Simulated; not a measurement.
# Sn2Cd2Se8Li4, r2SCAN: a self-consistent calculation at fixed positions

Program: an electronic-structure code (development build), plane waves with its own PAW datasets. The cell is a known structure type with other elements put in, then strained and with its atoms displaced. It was generated, and needn't be a real material.

## Input

Lengths are in Å, energies in eV and positions fractional. Keys for the starting density, mixing and convergence are left out.

```yaml
crystal:
  lattice:
    - [8.411219, 0.008767, -0.167082]
    - [0.007679, 7.242099, -0.029529]
    - [-0.136274, -0.027496, 6.483886]
  atoms:
    - { symbol: Sn, position: [0.488399, 0.159442, 0.792229] }
    - { symbol: Sn, position: [0.009895, 0.814476, 0.301713] }
    - { symbol: Cd, position: [0.491008, 0.83016, 0.314571] }
    - { symbol: Cd, position: [0.99055, 0.170496, 0.808546] }
    - { symbol: Se, position: [0.487738, 0.17651, 0.196422] }
    - { symbol: Se, position: [0.983637, 0.799455, 0.691728] }
    - { symbol: Se, position: [0.498657, 0.833557, 0.681136] }
    - { symbol: Se, position: [0.992955, 0.158893, 0.215435] }
    - { symbol: Se, position: [0.263884, 0.350984, 0.669515] }
    - { symbol: Se, position: [0.241266, 0.661123, 0.203913] }
    - { symbol: Se, position: [0.73397, 0.3212, 0.689511] }
    - { symbol: Se, position: [0.765174, 0.66782, 0.184219] }
    - { symbol: Li, position: [0.267032, 0.321358, 0.305394] }
    - { symbol: Li, position: [0.249432, 0.678487, 0.816877] }
    - { symbol: Li, position: [0.750993, 0.320265, 0.307248] }
    - { symbol: Li, position: [0.739275, 0.669277, 0.803066] }
kpoints:
  mp_grid: { grid: [2, 3, 3], shift: [0.5, 0.5, 0.5] }
magnetization:
  spin_polarized: false
scf:
  occupations: { method: fermi_dirac }
  lower_state_search: "off"
hamiltonian:
  pseudopotentials: { kind: paw }
  xc: r2scan
basis:
  ecutwfc: 500
```

## Result

- Free energy: -73272.6646 eV per cell, -4579.5415 eV per atom (its zero depends on the PAW datasets)
- Energy extrapolated to zero smearing: -73272.6646 eV per cell
- Valence electrons: 208
- k-points at the start of the run: 9
- Spin: not polarised

Electrons near each atom are the smooth valence density's integral over a sphere (radii in Å: Sn 1.40, Cd 1.40, Se 1.40, Li 1.40). The spheres may overlap, only waves up to 11 Å⁻¹ are summed, and the values aren't ionic charges.

| Atom | Electrons |
|---|---|
| Sn 1 | 12.34 |
| Sn 2 | 12.42 |
| Cd 3 | 18.87 |
| Cd 4 | 18.69 |
| Se 5 | 15.14 |
| Se 6 | 15.11 |
| Se 7 | 15.27 |
| Se 8 | 15.11 |
| Se 9 | 15.12 |
| Se 10 | 15.28 |
| Se 11 | 15.18 |
| Se 12 | 15.17 |
| Li 13 | 3.05 |
| Li 14 | 2.82 |
| Li 15 | 2.84 |
| Li 16 | 2.90 |

Long-wave Fourier components of the smooth valence density, as its integral over the cell times exp(-iG·r), in electrons:

| h k l | d, Å | Re | Im |
|---|---|---|---|
| 1 0 0 | 8.406 | -1.01 | -0.74 |
| 0 1 0 | 7.242 | 20.8 | 2.17 |
| 0 0 1 | 6.480 | -7.05 | -1.78 |
| 1 1 0 | 5.492 | -1.54 | -2.04 |
| 1 -1 0 | 5.481 | -3.76 | 6.49 |
| 1 0 -1 | 5.236 | 12.4 | -2.95 |
| 1 0 1 | 5.034 | 2.82 | 9.02 |
| 0 1 -1 | 4.849 | -34.7 | -11.1 |
| 0 1 1 | 4.809 | 35.3 | -12.7 |
| 1 1 -1 | 4.259 | 4.43 | -4.19 |
| 1 -1 -1 | 4.228 | 5.27 | -7.19 |
| 2 0 0 | 4.203 | 43.1 | 10.8 |
| 1 -1 1 | 4.144 | 2.15 | 0.68 |
| 1 1 1 | 4.123 | 0.44 | 2.31 |

This state isn't known to be the ground state.
